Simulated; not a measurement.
# F6PtCs2, PBE with spin-orbit coupling: a self-consistent calculation at fixed positions

Program: an electronic-structure code (development build), plane waves with its own PAW datasets. The cell is a known structure type with other elements put in, at an estimated volume. It was generated, and needn't be a real material.

## Input

Lengths are in Å, energies in eV and positions fractional. Keys for the starting density, mixing and convergence are left out.

```yaml
crystal:
  lattice:
    - [5.948043, 0.0, 0.0]
    - [-2.974021, 5.15116, 0.0]
    - [0.0, 0.0, 4.791479]
  atoms:
    - { symbol: F, position: [0.15, 0.85, 0.25] }
    - { symbol: F, position: [0.15, 0.3, 0.25] }
    - { symbol: F, position: [0.7, 0.85, 0.25] }
    - { symbol: F, position: [0.85, 0.15, 0.75] }
    - { symbol: F, position: [0.3, 0.15, 0.75] }
    - { symbol: F, position: [0.85, 0.7, 0.75] }
    - { symbol: Pt, position: [0.0, 0.0, 0.0] }
    - { symbol: Cs, position: [0.3333, 0.6667, 0.74] }
    - { symbol: Cs, position: [0.6667, 0.3333, 0.26] }
kpoints:
  mp_grid: { grid: [4, 4, 4], shift: [0.0, 0.0, 0.0] }
magnetization:
  noncollinear: true
  spin_orbit: true
scf:
  occupations: { method: fermi_dirac, width: 0.0359 }
hamiltonian:
  pseudopotentials: { kind: paw_fr }
  xc: pbe
basis:
  ecutwfc: 420
```

## Result

- Free energy: -28760.1484 eV per cell, -3195.5720 eV per atom (its zero depends on the PAW datasets)
- Energy extrapolated to zero smearing: -28760.1484 eV per cell
- Valence electrons: 78
- k-points at the start of the run: 24
- Spin: spinor wavefunctions, with every site's spin moment under 0.01 μB

Electrons near each atom are the smooth valence density's integral over a sphere (radii in Å: F 0.96, Pt 1.40, Cs 1.40). The spheres may overlap, only waves up to 11 Å⁻¹ are summed, and the values aren't ionic charges.

| Atom | Electrons |
|---|---|
| F 1 | 6.71 |
| F 2 | 6.71 |
| F 3 | 6.71 |
| F 4 | 6.71 |
| F 5 | 6.71 |
| F 6 | 6.71 |
| Pt 7 | 17.53 |
| Cs 8 | 6.73 |
| Cs 9 | 6.73 |

Long-wave Fourier components of the smooth valence density, as its integral over the cell times exp(-iG·r), in electrons:

| h k l | d, Å | Re | Im |
|---|---|---|---|
| 0 1 0 | 5.151 | 19.9 | 0.00 |
| 1 0 0 | 5.151 | 19.9 | 0.00 |
| 1 -1 0 | 5.151 | 19.9 | 0.00 |
| 0 0 1 | 4.792 | 13.4 | 0.00 |
| 0 1 1 | 3.508 | 13.1 | 0.00 |
| 0 1 -1 | 3.508 | 11.1 | 0.00 |
| 1 0 1 | 3.508 | 11.1 | 0.00 |
| 1 0 -1 | 3.508 | 13.1 | 0.00 |
| 1 -1 1 | 3.508 | 13.1 | 0.00 |
| 1 -1 -1 | 3.508 | 11.1 | 0.00 |
| 1 1 0 | 2.974 | 6.51 | 0.00 |
| 2 -1 0 | 2.974 | 6.51 | 0.00 |
| 1 -2 0 | 2.974 | 6.51 | 0.00 |
| 0 2 0 | 2.576 | -7.21 | 0.00 |

This state isn't known to be the ground state.
